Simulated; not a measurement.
# AsSiC4, PBE0: a self-consistent calculation at fixed positions

Program: an electronic-structure code (development build), plane waves with its own PAW datasets. The cell is a known structure type with other elements put in, at an estimated volume. It was generated, and needn't be a real material.

## Input

Lengths are in Å, energies in eV and positions fractional. Keys for the starting density, mixing and convergence are left out.

```yaml
crystal:
  lattice:
    - [0.0, 4.661595, 0.0]
    - [4.661595, 0.0, 0.0]
    - [2.330797, 2.330797, -3.553185]
  atoms:
    - { symbol: As, position: [0.0, 0.0, 0.0] }
    - { symbol: Si, position: [0.75, 0.25, 0.5] }
    - { symbol: C, position: [0.4, 0.3, 0.72] }
    - { symbol: C, position: [0.7, 0.12, 0.28] }
    - { symbol: C, position: [0.88, 0.98, 0.72] }
    - { symbol: C, position: [0.02, 0.6, 0.28] }
kpoints:
  mp_grid: { grid: [3, 3, 3], shift: [0, 0, 0] }
magnetization:
  spin_polarized: false
scf:
  occupations: { method: cold, width: 0.047 }
hamiltonian:
  pseudopotentials: { kind: paw }
  xc: pbe0
basis:
  ecutwfc: 420
```

## Result

The hybrid ran on the mesh above. Its free energy and density were then corrected to a 5×5×5 mesh, by adding the change that a PBE run showed between the two meshes.

- Free energy: -6474.3967 eV per cell, -1079.0661 eV per atom (its zero depends on the PAW datasets)
- Valence electrons: 35
- k-points at the start of the run: 6
- Spin: not polarised

Electrons near each atom are the smooth valence density's integral over a sphere (radii in Å: As 1.40, Si 1.40, C 1.06). The spheres may overlap, only waves up to 11 Å⁻¹ are summed, and the values aren't ionic charges.

| Atom | Electrons |
|---|---|
| As 1 | 16.11 |
| Si 2 | 7.39 |
| C 3 | 4.07 |
| C 4 | 4.07 |
| C 5 | 4.07 |
| C 6 | 4.07 |

Long-wave Fourier components of the smooth valence density, as its integral over the cell times exp(-iG·r), in electrons:

| h k l | d, Å | Re | Im |
|---|---|---|---|
| 0 1 0 | 3.898 | 13.2 | -4.63 |
| 0 1 1 | 3.898 | 13.2 | 4.63 |
| 1 0 0 | 3.898 | 13.2 | 4.63 |
| 1 0 1 | 3.898 | 13.2 | -4.63 |
| 0 0 1 | 3.553 | 7.14 | 0.00 |
| 1 1 1 | 3.296 | 8.64 | 0.00 |
| 1 -1 0 | 3.296 | 8.64 | 0.00 |
| 1 1 0 | 2.417 | 9.21 | 5.85 |
| 1 -1 1 | 2.417 | 9.21 | 5.85 |
| 1 -1 -1 | 2.417 | 9.21 | -5.85 |
| 1 1 2 | 2.417 | 9.21 | -5.85 |
| 0 2 1 | 2.331 | 4.29 | 0.00 |
| 2 0 1 | 2.331 | 4.29 | 0.00 |
| 0 1 -1 | 2.112 | 6.45 | -0.48 |

This state isn't known to be the ground state.
